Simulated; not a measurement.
# Ga2F6, a composed functional: a self-consistent calculation at fixed positions

Program: an electronic-structure code (development build), plane waves with its own PAW datasets. The cell is strained, with displaced atoms. It was generated, and needn't be a real material.

## Input

Lengths are in Å, energies in eV and positions fractional. Keys for the starting density, mixing and convergence are left out.

```yaml
crystal:
  lattice:
    - [5.072445, -0.008235, 0.002331]
    - [-2.543355, 4.37286, -0.001797]
    - [-2.536586, 1.459735, 4.367364]
  atoms:
    - { symbol: Ga, position: [0.989468, 0.980671, 0.014492] }
    - { symbol: Ga, position: [0.52998, 0.513213, 0.509108] }
    - { symbol: F, position: [0.126015, 0.645039, 0.244985] }
    - { symbol: F, position: [0.354202, 0.250305, 0.247933] }
    - { symbol: F, position: [0.782027, 0.859013, 0.264781] }
    - { symbol: F, position: [0.826211, 0.33916, 0.74924] }
    - { symbol: F, position: [0.626188, 0.732909, 0.75754] }
    - { symbol: F, position: [0.257723, 0.146199, 0.747094] }
kpoints:
  mp_grid: { grid: [4, 4, 4], shift: [0.0, 0.5, 0.0] }
magnetization:
  spin_polarized: false
scf:
  occupations: { method: gaussian, width: 0.2812 }
  lower_state_search: "off"
hamiltonian:
  pseudopotentials: { kind: paw }
  xc: { exchange: r2scan, correlation: pbe }
basis:
  ecutwfc: 500
```

## Result

- Free energy: -12443.4622 eV per cell, -1555.4328 eV per atom (its zero depends on the PAW datasets)
- Energy extrapolated to zero smearing: -12443.4622 eV per cell
- Valence electrons: 68
- k-points at the start of the run: 32
- Spin: not polarised

Electrons near each atom are the smooth valence density's integral over a sphere (radii in Å: Ga 1.40, F 0.96). The spheres may overlap, only waves up to 11 Å⁻¹ are summed, and the values aren't ionic charges.

| Atom | Electrons |
|---|---|
| Ga 1 | 13.33 |
| Ga 2 | 13.26 |
| F 3 | 6.81 |
| F 4 | 6.80 |
| F 5 | 6.86 |
| F 6 | 6.86 |
| F 7 | 6.81 |
| F 8 | 6.78 |

Long-wave Fourier components of the smooth valence density, as its integral over the cell times exp(-iG·r), in electrons:

| h k l | d, Å | Re | Im |
|---|---|---|---|
| 0 0 1 | 4.369 | -0.17 | -0.31 |
| 1 -1 -1 | 4.164 | 0.53 | 1.57 |
| 1 0 0 | 4.155 | 0.18 | 2.97 |
| 0 1 0 | 4.145 | -0.12 | 1.49 |
| 1 -1 0 | 3.651 | 26.6 | -3.83 |
| 1 0 -1 | 3.641 | 25.6 | 3.30 |
| 0 1 1 | 3.635 | 25.8 | -1.28 |
| 1 -1 -2 | 2.625 | 11.3 | 1.73 |
| 1 0 1 | 2.625 | 10.4 | -5.62 |
| 0 1 -1 | 2.622 | 9.76 | 1.85 |
| 2 -1 -1 | 2.536 | 1.70 | -1.18 |
| 1 -2 -1 | 2.529 | 2.65 | -0.64 |
| 1 1 0 | 2.522 | 4.76 | 0.20 |
| 1 -1 1 | 2.252 | -1.04 | -0.56 |

This state isn't known to be the ground state.
